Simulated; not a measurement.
# CaI2, PBEsol: a self-consistent calculation at fixed positions

Program: an electronic-structure code (development build), plane waves with its own PAW datasets. The cell is a known structure type with other elements put in, then strained and with its atoms displaced. It was generated, and needn't be a real material.

## Input

Lengths are in Å, energies in eV and positions fractional. Keys for the starting density, mixing and convergence are left out.

```yaml
crystal:
  lattice:
    - [0.02027, 3.652034, 3.641879]
    - [3.648753, -0.000251, 3.662401]
    - [3.653534, 3.677336, -0.005032]
  atoms:
    - { symbol: Ca, position: [0.986647, 0.0095, 0.031221] }
    - { symbol: I, position: [0.236784, 0.286512, 0.224195] }
    - { symbol: I, position: [0.785005, 0.750769, 0.705411] }
kpoints:
  mp_grid: { grid: [4, 4, 4], shift: [0.0, 0.5, 0.5] }
magnetization:
  spin_polarized: false
scf:
  occupations: { method: gaussian, width: 0.0147 }
  lower_state_search: "off"
hamiltonian:
  pseudopotentials: { kind: paw }
  xc: pbesol
basis:
  ecutwfc: 420
```

## Result

- Free energy: -16662.3411 eV per cell, -5554.1137 eV per atom (its zero depends on the PAW datasets)
- Energy extrapolated to zero smearing: -16662.3411 eV per cell
- Valence electrons: 44
- k-points at the start of the run: 32
- Spin: not polarised

Electrons near each atom are the smooth valence density's integral over a sphere (radii in Å: Ca 1.40, I 1.40). The spheres may overlap, only waves up to 11 Å⁻¹ are summed, and the values aren't ionic charges.

| Atom | Electrons |
|---|---|
| Ca 1 | 8.46 |
| I 2 | 15.22 |
| I 3 | 15.22 |

Long-wave Fourier components of the smooth valence density, as its integral over the cell times exp(-iG·r), in electrons:

| h k l | d, Å | Re | Im |
|---|---|---|---|
| 0 0 1 | 4.232 | 5.42 | -1.70 |
| 0 1 0 | 4.225 | 4.17 | -0.08 |
| 1 1 1 | 4.224 | 7.44 | -1.19 |
| 1 0 0 | 4.193 | 10.8 | 0.33 |
| 1 0 1 | 3.665 | -16.9 | -4.35 |
| 1 1 0 | 3.655 | -16.7 | 4.54 |
| 0 1 1 | 3.641 | -16.9 | -4.09 |
| 0 1 -1 | 2.597 | 21.5 | -5.17 |
| 1 1 2 | 2.592 | 21.6 | 2.68 |
| 1 2 1 | 2.585 | 22.1 | -2.54 |
| 2 1 1 | 2.579 | 22.3 | -1.01 |
| 1 -1 0 | 2.574 | 21.7 | 1.52 |
| 1 0 -1 | 2.574 | 21.1 | -3.52 |
| 1 0 2 | 2.216 | 3.39 | -1.44 |

This state isn't known to be the ground state.
